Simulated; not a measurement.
# ZnBr2, PBE0: a self-consistent calculation at fixed positions

Program: an electronic-structure code (development build), plane waves with its own PAW datasets. The cell is a known structure type with other elements put in, then strained and with its atoms displaced. It was generated, and needn't be a real material.

## Input

Lengths are in Å, energies in eV and positions fractional. Keys for the starting density, mixing and convergence are left out.

```yaml
crystal:
  lattice:
    - [3.857423, -0.001901, 0.004289]
    - [-1.930358, 3.327395, -0.009404]
    - [0.007047, -0.013773, 6.318439]
  atoms:
    - { symbol: Zn, position: [0.000131, 0.949605, 0.03329] }
    - { symbol: Br, position: [0.411307, 0.65349, 0.240074] }
    - { symbol: Br, position: [0.637677, 0.269717, 0.763177] }
kpoints:
  mp_grid: { grid: [3, 3, 2], shift: [0, 0, 0] }
magnetization:
  spin_polarized: false
scf:
  occupations: { method: fermi_dirac }
hamiltonian:
  pseudopotentials: { kind: paw }
  xc: pbe0
basis:
  ecutwfc: 420
```

## Result

The hybrid ran on the mesh above. Its free energy and density were then corrected to a 5×5×3 mesh, by adding the change that a PBE run showed between the two meshes.

- Free energy: -8891.4470 eV per cell, -2963.8157 eV per atom (its zero depends on the PAW datasets)
- Valence electrons: 26
- k-points at the start of the run: 10
- Spin: not polarised

Electrons near each atom are the smooth valence density's integral over a sphere (radii in Å: Zn 1.40, Br 1.40). The spheres may overlap, only waves up to 11 Å⁻¹ are summed, and the values aren't ionic charges.

| Atom | Electrons |
|---|---|
| Zn 1 | 10.96 |
| Br 2 | 6.14 |
| Br 3 | 6.04 |

Long-wave Fourier components of the smooth valence density, as its integral over the cell times exp(-iG·r), in electrons:

| h k l | d, Å | Re | Im |
|---|---|---|---|
| 0 0 1 | 6.318 | 11.3 | -2.13 |
| 1 -1 0 | 3.338 | 6.25 | -1.86 |
| 1 0 0 | 3.336 | 3.64 | 0.81 |
| 0 1 0 | 3.326 | 6.01 | 2.16 |
| 0 0 2 | 3.159 | 1.71 | -3.39 |
| 1 -1 1 | 2.957 | 11.8 | -6.18 |
| 1 0 -1 | 2.950 | 11.3 | 1.26 |
| 1 0 1 | 2.950 | 4.23 | -1.07 |
| 0 1 -1 | 2.949 | 2.02 | 2.86 |
| 1 -1 -1 | 2.947 | 3.31 | 1.13 |
| 0 1 1 | 2.938 | 13.0 | 2.00 |
| 1 -1 2 | 2.299 | 6.57 | -5.42 |
| 0 1 -2 | 2.296 | 5.79 | 4.93 |
| 1 0 -2 | 2.294 | 8.90 | 2.63 |

This state isn't known to be the ground state.
